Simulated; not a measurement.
# H6CoZn2, PBE: a self-consistent calculation at fixed positions

Program: an electronic-structure code (development build), plane waves with its own PAW datasets. The cell is a known structure type with other elements put in, then strained and with its atoms displaced. It was generated, and needn't be a real material.

## Input

Lengths are in Å, energies in eV and positions fractional. Keys for the starting density, mixing and convergence are left out.

```yaml
crystal:
  lattice:
    - [0.015073, 3.055556, 3.226616]
    - [3.146116, 0.031682, 3.210007]
    - [3.122849, 3.01568, 0.054949]
  atoms:
    - { symbol: H, position: [0.767422, 0.264728, 0.218347] }
    - { symbol: H, position: [0.234638, 0.753328, 0.257189] }
    - { symbol: H, position: [0.255486, 0.748568, 0.755506] }
    - { symbol: H, position: [0.785283, 0.215764, 0.757156] }
    - { symbol: H, position: [0.227778, 0.250983, 0.744704] }
    - { symbol: H, position: [0.761927, 0.777736, 0.226814] }
    - { symbol: Co, position: [0.982254, 0.004992, 0.999733] }
    - { symbol: Zn, position: [0.270273, 0.236934, 0.226784] }
    - { symbol: Zn, position: [0.744316, 0.754368, 0.752498] }
kpoints:
  mp_grid: { grid: [5, 5, 5], shift: [0.0, 0.0, 0.0] }
magnetization:
  spin_polarized: false
scf:
  occupations: { method: fermi_dirac }
  lower_state_search: "off"
hamiltonian:
  pseudopotentials: { kind: paw }
  xc: pbe
basis:
  ecutwfc: 420
```

## Result

- Free energy: -11857.0917 eV per cell, -1317.4546 eV per atom (its zero depends on the PAW datasets)
- Energy extrapolated to zero smearing: -11857.0621 eV per cell
- Valence electrons: 47
- k-points at the start of the run: 63
- Spin: not polarised

Electrons near each atom are the smooth valence density's integral over a sphere (radii in Å: H 0.66, Co 1.39, Zn 1.40). The spheres may overlap, only waves up to 11 Å⁻¹ are summed, and the values aren't ionic charges.

| Atom | Electrons |
|---|---|
| H 1 | 0.69 |
| H 2 | 0.68 |
| H 3 | 0.66 |
| H 4 | 0.82 |
| H 5 | 0.67 |
| H 6 | 0.74 |
| Co 7 | 18.32 |
| Zn 8 | 11.23 |
| Zn 9 | 11.21 |

Long-wave Fourier components of the smooth valence density, as its integral over the cell times exp(-iG·r), in electrons:

| h k l | d, Å | Re | Im |
|---|---|---|---|
| 1 1 1 | 3.630 | 13.1 | 1.10 |
| 1 0 0 | 3.608 | 12.6 | 1.61 |
| 0 1 0 | 3.581 | 14.9 | -0.40 |
| 0 0 1 | 3.546 | 15.4 | 0.14 |
| 1 1 0 | 3.190 | -2.91 | 1.37 |
| 0 1 1 | 3.127 | -2.65 | -1.96 |
| 1 0 1 | 3.019 | -2.93 | 1.45 |
| 1 2 1 | 2.247 | 23.4 | 1.78 |
| 1 0 -1 | 2.220 | 23.0 | -0.18 |
| 2 1 1 | 2.219 | 23.1 | 1.94 |
| 1 -1 0 | 2.175 | 22.7 | 0.77 |
| 1 1 2 | 2.169 | 22.6 | 2.49 |
| 0 1 -1 | 2.168 | 22.8 | -0.94 |
| 2 2 1 | 1.929 | 9.11 | 1.52 |

This state isn't known to be the ground state.
